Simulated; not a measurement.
# Ag2P2Eu2, r2SCAN: a self-consistent calculation at fixed positions

Program: an electronic-structure code (development build), plane waves with its own PAW datasets. The cell matches entry 7209335 of the Crystallography Open Database, at 0.976 times its volume per atom.

## Input

Lengths are in Å, energies in eV and positions fractional. Keys for the starting density, mixing and convergence are left out.

```yaml
crystal:
  lattice:
    - [4.35984774, 0.0, 0.0]
    - [-2.17992387, 3.77573726, 0.0]
    - [0.0, 0.0, 7.99255818]
  atoms:
    - { symbol: Ag, position: [0.3333, 0.6667, 0.75] }
    - { symbol: Ag, position: [0.6666, 0.3333, 0.25] }
    - { symbol: P, position: [0.3333, 0.6667, 0.25] }
    - { symbol: P, position: [0.6666, 0.3333, 0.75] }
    - { symbol: Eu, position: [0.0, 0.0, 0.0] }
    - { symbol: Eu, position: [0.0, 0.0, 0.5] }
kpoints:
  mp_grid: { grid: [5, 5, 3], shift: [0.0, 0.0, 0.0] }
magnetization:
  spin_polarized: true
scf:
  occupations: { method: fermi_dirac }
hamiltonian:
  pseudopotentials: { kind: paw }
  xc: r2scan
basis:
  ecutwfc: 500
```

## Result

- Free energy: -34292.0449 eV per cell, -5715.3408 eV per atom (its zero depends on the PAW datasets)
- Energy extrapolated to zero smearing: -34291.9945 eV per cell
- Valence electrons: 82
- k-points at the start of the run: 18
- Spin: collinear
- Total spin moment of the cell: about 14.0 μB

Electrons near each atom are the smooth valence density's integral over a sphere (radii in Å: Ag 1.40, P 1.39, Eu 1.40). The spheres may overlap, only waves up to 11 Å⁻¹ are summed, and the values aren't ionic charges. The spin moments are the program's own, from other spheres that don't overlap.

| Atom | Electrons | Spin moment, μB |
|---|---|---|
| Ag 1 | 18.28 | 0.00 |
| Ag 2 | 18.28 | 0.00 |
| P 3 | 4.60 | -0.06 |
| P 4 | 4.60 | -0.06 |
| Eu 5 | 14.80 | 6.84 |
| Eu 6 | 14.80 | 6.84 |

Long-wave Fourier components of the smooth valence density, as its integral over the cell times exp(-iG·r), in electrons:

| h k l | d, Å | Re | Im |
|---|---|---|---|
| 0 0 2 | 3.996 | -11.7 | 0.00 |
| 1 0 0 | 3.776 | 5.85 | -0.01 |
| 1 -1 0 | 3.776 | 5.85 | -0.01 |
| 0 1 0 | 3.776 | 5.86 | 0.00 |
| 1 0 1 | 3.414 | 19.7 | 0.01 |
| 1 0 -1 | 3.414 | -19.7 | -0.01 |
| 1 -1 1 | 3.414 | -19.7 | -0.01 |
| 1 -1 -1 | 3.414 | 19.7 | 0.01 |
| 0 1 1 | 3.414 | -19.7 | 0.00 |
| 0 1 -1 | 3.414 | 19.7 | 0.00 |
| 1 0 2 | 2.744 | 31.2 | 0.00 |
| 1 0 -2 | 2.744 | 31.2 | 0.00 |
| 1 -1 2 | 2.744 | 31.2 | 0.00 |
| 1 -1 -2 | 2.744 | 31.2 | 0.00 |

This state isn't known to be the ground state.
